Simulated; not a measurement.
# CdTb, r2SCAN +U: a self-consistent calculation at fixed positions

Program: an electronic-structure code (development build), plane waves with its own PAW datasets. The cell is a known structure type with other elements put in, then strained and with its atoms displaced. It was generated, and needn't be a real material.

## Input

Lengths are in Å, energies in eV and positions fractional. Keys for the starting density, mixing and convergence are left out.

```yaml
crystal:
  lattice:
    - [3.777978, -0.002403, 0.016897]
    - [-0.002403, 3.787932, -0.00594]
    - [0.016897, -0.00594, 3.793102]
  atoms:
    - { symbol: Cd, position: [0.99845, 0.959495, 0.941139] }
    - { symbol: Tb, position: [0.493839, 0.580147, 0.548995] }
kpoints:
  mp_grid: { grid: [5, 5, 5], shift: [0.5, 0.0, 0.5] }
magnetization:
  spin_polarized: true
scf:
  occupations: { method: fermi_dirac, width: 0.0122 }
hamiltonian:
  pseudopotentials: { kind: paw }
  xc: r2scan
  hubbard:
    projectors: all-electron-ortho-atomic
    sites: [{ species: Tb, l: f, u_eff: 4.31 }]
basis:
  ecutwfc: 500
```

## Result

- Free energy: -18225.1174 eV per cell, -9112.5587 eV per atom (its zero depends on the PAW datasets)
- Energy extrapolated to zero smearing: -18225.1173 eV per cell
- Valence electrons: 39
- k-points at the start of the run: 63
- Spin: collinear
- Total spin moment of the cell: about 6.8 μB

Electrons near each atom are the smooth valence density's integral over a sphere (radii in Å: Cd 1.40, Tb 1.40). The spheres may overlap, only waves up to 11 Å⁻¹ are summed, and the values aren't ionic charges. The spin moments are the program's own, from other spheres that don't overlap.

| Atom | Electrons | Spin moment, μB |
|---|---|---|
| Cd 1 | 18.89 | 0.03 |
| Tb 2 | 16.70 | 6.26 |

Eigenvalues of the Hubbard occupation matrices (spin up; spin down):

- Tb 2 4f: 1.00 1.00 1.00 1.00 1.00 1.00 1.00; 0.00 0.00 0.00 0.00 0.00 0.00 1.00

Long-wave Fourier components of the smooth valence density, as its integral over the cell times exp(-iG·r), in electrons:

| h k l | d, Å | Re | Im |
|---|---|---|---|
| 0 0 1 | 3.793 | 1.62 | 9.68 |
| 0 1 0 | 3.788 | 3.21 | 10.4 |
| 1 0 0 | 3.778 | 2.05 | -0.37 |
| 1 0 1 | 2.689 | 21.5 | 1.83 |
| 0 1 -1 | 2.684 | 22.5 | -3.45 |
| 1 -1 0 | 2.677 | 20.9 | 2.35 |
| 0 1 1 | 2.676 | 17.1 | -0.29 |
| 1 1 0 | 2.673 | 21.2 | -1.42 |
| 1 0 -1 | 2.665 | 21.2 | -0.84 |
| 1 -1 1 | 2.196 | 1.79 | -0.72 |
| 1 1 1 | 2.189 | 2.02 | 12.0 |
| 1 1 -1 | 2.181 | 1.67 | 0.26 |
| 1 -1 -1 | 2.178 | 2.60 | -12.2 |
| 0 0 2 | 1.897 | 12.1 | 1.72 |

This state isn't known to be the ground state. An open f shell has many self-consistent states, and a run often ends in a higher one.
